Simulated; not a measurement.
# Ge2O6Li4, r2SCAN: a self-consistent calculation at fixed positions

Program: an electronic-structure code (development build), plane waves with its own PAW datasets. The cell is strained, with displaced atoms. It was generated, and needn't be a real material.

## Input

Lengths are in Å, energies in eV and positions fractional. Keys for the starting density, mixing and convergence are left out.

```yaml
crystal:
  lattice:
    - [-0.108474, 5.474184, 0.009109]
    - [4.925733, -2.832424, -0.015525]
    - [0.01103, -0.008049, -4.792839]
  atoms:
    - { symbol: Ge, position: [0.182208, 0.999298, 0.496514] }
    - { symbol: Ge, position: [0.818906, 0.006557, 0.995318] }
    - { symbol: O, position: [0.136249, 0.99732, 0.125396] }
    - { symbol: O, position: [0.859941, 0.996156, 0.63497] }
    - { symbol: Li, position: [0.51409, 0.35077, 0.982239] }
    - { symbol: Li, position: [0.475251, 0.649582, 0.494301] }
    - { symbol: Li, position: [0.168228, 0.653704, 0.984472] }
    - { symbol: Li, position: [0.825497, 0.345601, 0.484786] }
    - { symbol: O, position: [0.45823, 0.296139, 0.592961] }
    - { symbol: O, position: [0.544749, 0.705902, 0.083616] }
    - { symbol: O, position: [0.162466, 0.696576, 0.579805] }
    - { symbol: O, position: [0.839773, 0.311451, 0.089941] }
kpoints:
  mp_grid: { grid: [4, 4, 4], shift: [0.5, 0.0, 0.5] }
magnetization:
  spin_polarized: false
scf:
  occupations: { method: fermi_dirac }
  lower_state_search: "off"
hamiltonian:
  pseudopotentials: { kind: paw }
  xc: r2scan
basis:
  ecutwfc: 500
```

## Result

- Free energy: -12847.4023 eV per cell, -1070.6169 eV per atom (its zero depends on the PAW datasets)
- Energy extrapolated to zero smearing: -12847.4023 eV per cell
- Valence electrons: 76
- k-points at the start of the run: 32
- Spin: not polarised

Electrons near each atom are the smooth valence density's integral over a sphere (radii in Å: Ge 1.40, O 0.95, Li 1.40). The spheres may overlap, only waves up to 11 Å⁻¹ are summed, and the values aren't ionic charges.

| Atom | Electrons |
|---|---|
| Ge 1 | 15.13 |
| Ge 2 | 15.22 |
| O 3 | 5.81 |
| O 4 | 5.84 |
| Li 5 | 3.57 |
| Li 6 | 3.47 |
| Li 7 | 3.53 |
| Li 8 | 3.55 |
| O 9 | 5.88 |
| O 10 | 5.88 |
| O 11 | 5.82 |
| O 12 | 5.80 |

Long-wave Fourier components of the smooth valence density, as the integral over the cell of the density times exp(-iG·r), in electrons:

| h k l | d, Å | Re | Im |
|---|---|---|---|
| 0 1 0 | 4.869 | 21.6 | -0.07 |
| 1 -1 0 | 4.852 | 8.82 | -0.14 |
| 0 0 1 | 4.793 | 0.23 | 0.45 |
| 1 0 0 | 4.691 | 9.35 | 0.01 |
| 0 1 1 | 3.423 | 0.27 | 0.00 |
| 1 -1 -1 | 3.418 | 0.41 | 18.5 |
| 0 1 -1 | 3.408 | -0.14 | -0.60 |
| 1 -1 1 | 3.401 | -0.08 | 19.9 |
| 1 0 -1 | 3.354 | 0.08 | 20.0 |
| 1 0 1 | 3.352 | 0.24 | 19.1 |
| 1 -2 0 | 2.841 | 24.0 | 0.26 |
| 1 1 0 | 2.744 | 22.8 | -0.05 |
| 2 -1 0 | 2.736 | -28.4 | -0.26 |
| 1 -2 -1 | 2.450 | 11.8 | 5.43 |

This state isn't known to be the ground state.
